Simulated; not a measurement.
# Pd, PBE: a self-consistent calculation at fixed positions

Program: an electronic-structure code (development build), plane waves with its own PAW datasets. The cell is a known structure type with other elements put in, then strained and with its atoms displaced. It was generated, and needn't be a real material.

## Input

Lengths are in Å, energies in eV and positions fractional. Keys for the starting density, mixing and convergence are left out.

```yaml
crystal:
  lattice:
    - [-0.005186, 1.890619, 1.88166]
    - [1.891253, -0.02269, 1.899165]
    - [1.899615, 1.916486, -0.031053]
  atoms:
    - { symbol: Pd, position: [0.036187, 0.089942, 0.995098] }
kpoints:
  mp_grid: { grid: [8, 8, 8], shift: [0.5, 0.5, 0.5] }
magnetization:
  spin_polarized: false
scf:
  occupations: { method: fermi_dirac }
  lower_state_search: "off"
hamiltonian:
  pseudopotentials: { kind: paw }
  xc: pbe
basis:
  ecutwfc: 420
```

## Result

- Free energy: -6972.7843 eV per cell, -6972.7843 eV per atom (its zero depends on the PAW datasets)
- Energy extrapolated to zero smearing: -6972.7539 eV per cell
- Valence electrons: 18
- k-points at the start of the run: 256
- Spin: not polarised

Electrons near each atom are the smooth valence density's integral over a sphere (radii in Å: Pd 1.40). The spheres may overlap, only waves up to 11 Å⁻¹ are summed, and the values aren't ionic charges.

| Atom | Electrons |
|---|---|
| Pd 1 | 17.50 |

Long-wave Fourier components of the smooth valence density, as its integral over the cell times exp(-iG·r), in electrons:

| h k l | d, Å | Re | Im |
|---|---|---|---|
| 0 0 1 | 2.226 | 8.56 | 0.26 |
| 0 1 0 | 2.213 | 7.18 | -4.55 |
| 1 0 0 | 2.187 | 8.16 | -1.89 |
| 1 1 1 | 2.178 | 6.03 | -5.74 |
| 1 0 1 | 1.914 | 6.77 | -1.35 |
| 1 1 0 | 1.905 | 4.81 | -4.88 |
| 0 1 1 | 1.898 | 5.86 | -3.47 |
| 0 1 -1 | 1.368 | 2.71 | -1.84 |
| 1 0 -1 | 1.349 | 3.04 | -0.80 |
| 1 1 2 | 1.349 | 2.33 | -2.09 |
| 1 -1 0 | 1.347 | 2.95 | 1.04 |
| 1 2 1 | 1.340 | 0.74 | -2.98 |
| 2 1 1 | 1.334 | 1.66 | -2.53 |
| 1 0 2 | 1.162 | 1.76 | -0.29 |

This state isn't known to be the ground state.
